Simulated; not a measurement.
# K6B2P4, a composed functional: a self-consistent calculation at fixed positions

Program: an electronic-structure code (development build), plane waves with its own PAW datasets. The cell matches entry 8103458 of the Crystallography Open Database, at 1.012 times its volume per atom.

## Input

Lengths are in Å, energies in eV and positions fractional. Keys for the starting density, mixing and convergence are left out.

```yaml
crystal:
  lattice:
    - [4.699497, 4.464572, 0.0]
    - [4.699497, -4.464572, 0.0]
    - [3.240524, 0.0, -8.448462]
  atoms:
    - { symbol: K, position: [0.15584, 0.25552, 0.51826] }
    - { symbol: K, position: [0.74448, 0.84416, 0.98174] }
    - { symbol: K, position: [0.84416, 0.74448, 0.48174] }
    - { symbol: K, position: [0.25552, 0.15584, 0.01826] }
    - { symbol: B, position: [0.71851, 0.28149, 0.75] }
    - { symbol: B, position: [0.28149, 0.71851, 0.25] }
    - { symbol: K, position: [0.34576, 0.65424, 0.75] }
    - { symbol: K, position: [0.65424, 0.34576, 0.25] }
    - { symbol: P, position: [0.59556, 0.15006, 0.64501] }
    - { symbol: P, position: [0.84994, 0.40444, 0.85499] }
    - { symbol: P, position: [0.40444, 0.84994, 0.35499] }
    - { symbol: P, position: [0.15006, 0.59556, 0.14501] }
kpoints:
  mp_grid: { grid: [3, 3, 2], shift: [0.0, 0.0, 0.0] }
magnetization:
  spin_polarized: false
scf:
  occupations: { method: fermi_dirac, width: 0.0125 }
  lower_state_search: "off"
hamiltonian:
  pseudopotentials: { kind: paw }
  xc: { exchange: r2scan, correlation: pbe }
basis:
  ecutwfc: 500
```

## Result

- Free energy: -12612.4405 eV per cell, -1051.0367 eV per atom (its zero depends on the PAW datasets)
- Energy extrapolated to zero smearing: -12612.4405 eV per cell
- Valence electrons: 80
- k-points at the start of the run: 8
- Spin: not polarised

Electrons near each atom are the smooth valence density's integral over a sphere (radii in Å: K 1.40, B 1.15, P 1.39). The spheres may overlap, only waves up to 11 Å⁻¹ are summed, and the values aren't ionic charges.

| Atom | Electrons |
|---|---|
| K 1 | 7.83 |
| K 2 | 7.83 |
| K 3 | 7.83 |
| K 4 | 7.83 |
| B 5 | 3.07 |
| B 6 | 3.07 |
| K 7 | 7.83 |
| K 8 | 7.83 |
| P 9 | 4.71 |
| P 10 | 4.71 |
| P 11 | 4.71 |
| P 12 | 4.71 |

Long-wave Fourier components of the smooth valence density, as the integral over the cell of the density times exp(-iG·r), in electrons:

| h k l | d, Å | Re | Im |
|---|---|---|---|
| 0 1 0 | 6.259 | -3.72 | 0.00 |
| 1 0 0 | 6.259 | -3.72 | 0.00 |
| 0 1 1 | 5.785 | 3.45 | 0.00 |
| 1 0 1 | 5.785 | -3.45 | 0.00 |
| 0 1 -1 | 4.508 | 1.01 | 0.00 |
| 1 0 -1 | 4.508 | -1.01 | 0.00 |
| 1 -1 0 | 4.465 | 0.07 | 0.00 |
| 1 1 0 | 4.388 | -5.49 | 0.00 |
| 0 0 2 | 4.224 | 5.03 | 0.00 |
| 0 1 2 | 4.008 | 7.87 | 0.00 |
| 1 0 2 | 4.008 | 7.87 | 0.00 |
| 1 -1 1 | 3.947 | -8.72 | 0.00 |
| 1 -1 -1 | 3.947 | 8.72 | 0.00 |
| 1 1 2 | 3.798 | -27.1 | 0.00 |

This state isn't known to be the ground state.
